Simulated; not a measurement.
# Mn2As2, PBE +U: a self-consistent calculation at fixed positions

Program: an electronic-structure code (development build), plane waves with its own PAW datasets. The cell is a known structure type with other elements put in, at an estimated volume. It was generated, and needn't be a real material.

## Input

Lengths are in Å, energies in eV and positions fractional. Keys for the starting density, mixing and convergence are left out.

```yaml
crystal:
  lattice:
    - [5.31491757, 2.65745879, 2.65745879]
    - [2.65745879, 5.31491757, 2.65745879]
    - [2.65745879, 2.65745879, 5.31491757]
  atoms:
    - { symbol: Mn, position: [0.0, 0.0, 0.0], spin: 4.0 }
    - { symbol: Mn, position: [0.5, 0.5, 0.5], spin: 4.0 }
    - { symbol: As, position: [0.25, 0.25, 0.25] }
    - { symbol: As, position: [0.75, 0.75, 0.75] }
kpoints:
  mp_grid: { grid: [6, 6, 6], shift: [0.0, 0.0, 0.0] }
magnetization:
  spin_polarized: true
scf:
  occupations: { method: fermi_dirac, width: 0.0395 }
hamiltonian:
  pseudopotentials: { kind: paw }
  xc: pbe
  hubbard:
    projectors: all-electron-ortho-atomic
    sites: [{ species: Mn, l: d, u_eff: 2.17 }]
basis:
  ecutwfc: 420
```

## Result

- Free energy: -17508.5111 eV per cell, -4377.1278 eV per atom (its zero depends on the PAW datasets)
- Energy extrapolated to zero smearing: -17508.5087 eV per cell
- Valence electrons: 60
- k-points at the start of the run: 32
- Spin: collinear
- Total spin moment of the cell: about 8.1 μB

Electrons near each atom are the smooth valence density's integral over a sphere (radii in Å: Mn 1.40, As 1.40). The spheres may overlap, only waves up to 11 Å⁻¹ are summed, and the values aren't ionic charges. The spin moments are the program's own, from other spheres that don't overlap.

| Atom | Electrons | Spin moment, μB |
|---|---|---|
| Mn 1 | 14.07 | 4.09 |
| Mn 2 | 14.07 | 4.09 |
| As 3 | 14.16 | -0.22 |
| As 4 | 14.16 | -0.22 |

Long-wave Fourier components of the smooth valence density, as its integral over the cell times exp(-iG·r), in electrons:

| h k l | d, Å | Re | Im |
|---|---|---|---|
| 2 2 2 | 3.069 | 0.46 | 0.00 |
| 0 1 1 | 3.069 | 0.44 | 0.00 |
| 1 0 1 | 3.069 | 0.44 | 0.00 |
| 1 1 0 | 3.069 | 0.44 | 0.00 |
| 1 1 2 | 2.658 | 37.5 | 0.00 |
| 1 2 1 | 2.658 | 37.5 | 0.00 |
| 2 1 1 | 2.658 | 37.5 | 0.00 |
| 2 3 3 | 1.879 | 27.5 | 0.00 |
| 3 3 2 | 1.879 | 27.5 | 0.00 |
| 3 2 3 | 1.879 | 27.5 | 0.00 |
| 0 1 -1 | 1.879 | 27.5 | 0.00 |
| 1 0 -1 | 1.879 | 27.5 | 0.00 |
| 1 -1 0 | 1.879 | 27.5 | 0.00 |
| 3 4 3 | 1.603 | 0.59 | 0.00 |

This state isn't known to be the ground state.
